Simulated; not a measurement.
# C4K2Cu2, a composed functional: a self-consistent calculation at fixed positions

Program: an electronic-structure code (development build), plane waves with its own PAW datasets. The cell is strained, with displaced atoms. It was generated, and needn't be a real material.

## Input

Lengths are in Å, energies in eV and positions fractional. Keys for the starting density, mixing and convergence are left out.

```yaml
crystal:
  lattice:
    - [4.90099, -0.018047, 0.016879]
    - [-0.018047, 4.938892, 0.007555]
    - [0.026155, 0.011706, 7.652377]
  atoms:
    - { symbol: C, position: [0.123812, 0.507494, 0.500962] }
    - { symbol: C, position: [0.503993, 0.128556, 0.998095] }
    - { symbol: C, position: [0.881631, 0.504499, 0.501317] }
    - { symbol: C, position: [0.499885, 0.87985, 0.00149] }
    - { symbol: K, position: [0.998878, 0.997462, 0.255695] }
    - { symbol: K, position: [0.001594, 0.996167, 0.748401] }
    - { symbol: Cu, position: [0.50069, 0.503159, 0.998457] }
    - { symbol: Cu, position: [0.503788, 0.505598, 0.497919] }
kpoints:
  mp_grid: { grid: [4, 4, 3], shift: [0.0, 0.5, 0.5] }
magnetization:
  spin_polarized: false
scf:
  occupations: { method: fermi_dirac }
  lower_state_search: "off"
hamiltonian:
  pseudopotentials: { kind: paw }
  xc: { exchange: r2scan, correlation: pbe }
basis:
  ecutwfc: 500
```

## Result

- Free energy: -17350.9683 eV per cell, -2168.8710 eV per atom (its zero depends on the PAW datasets)
- Energy extrapolated to zero smearing: -17350.9683 eV per cell
- Valence electrons: 72
- k-points at the start of the run: 24
- Spin: not polarised

Electrons near each atom are the smooth valence density's integral over a sphere (radii in Å: C 1.06, K 1.40, Cu 1.40). The spheres may overlap, only waves up to 11 Å⁻¹ are summed, and the values aren't ionic charges.

| Atom | Electrons |
|---|---|
| C 1 | 4.49 |
| C 2 | 4.38 |
| C 3 | 4.50 |
| C 4 | 4.38 |
| K 5 | 7.77 |
| K 6 | 7.77 |
| Cu 7 | 18.93 |
| Cu 8 | 18.93 |

Long-wave Fourier components of the smooth valence density, as its integral over the cell times exp(-iG·r), in electrons:

| h k l | d, Å | Re | Im |
|---|---|---|---|
| 0 0 1 | 7.652 | -0.36 | 0.01 |
| 0 1 0 | 4.939 | -22.3 | 1.34 |
| 1 0 0 | 4.901 | -22.1 | 0.46 |
| 0 1 1 | 4.155 | 10.4 | -0.59 |
| 0 1 -1 | 4.144 | 10.4 | -0.63 |
| 1 0 1 | 4.140 | -11.0 | -0.08 |
| 1 0 -1 | 4.114 | -11.1 | -0.25 |
| 0 0 2 | 3.826 | 31.5 | 0.97 |
| 1 -1 0 | 3.492 | 34.4 | 0.03 |
| 1 1 0 | 3.466 | 34.5 | -0.71 |
| 1 -1 -1 | 3.173 | -0.34 | 0.17 |
| 1 1 1 | 3.166 | -0.12 | 0.38 |
| 1 1 -1 | 3.149 | -0.12 | 0.52 |
| 0 1 2 | 3.029 | -40.8 | 0.37 |

This state isn't known to be the ground state.
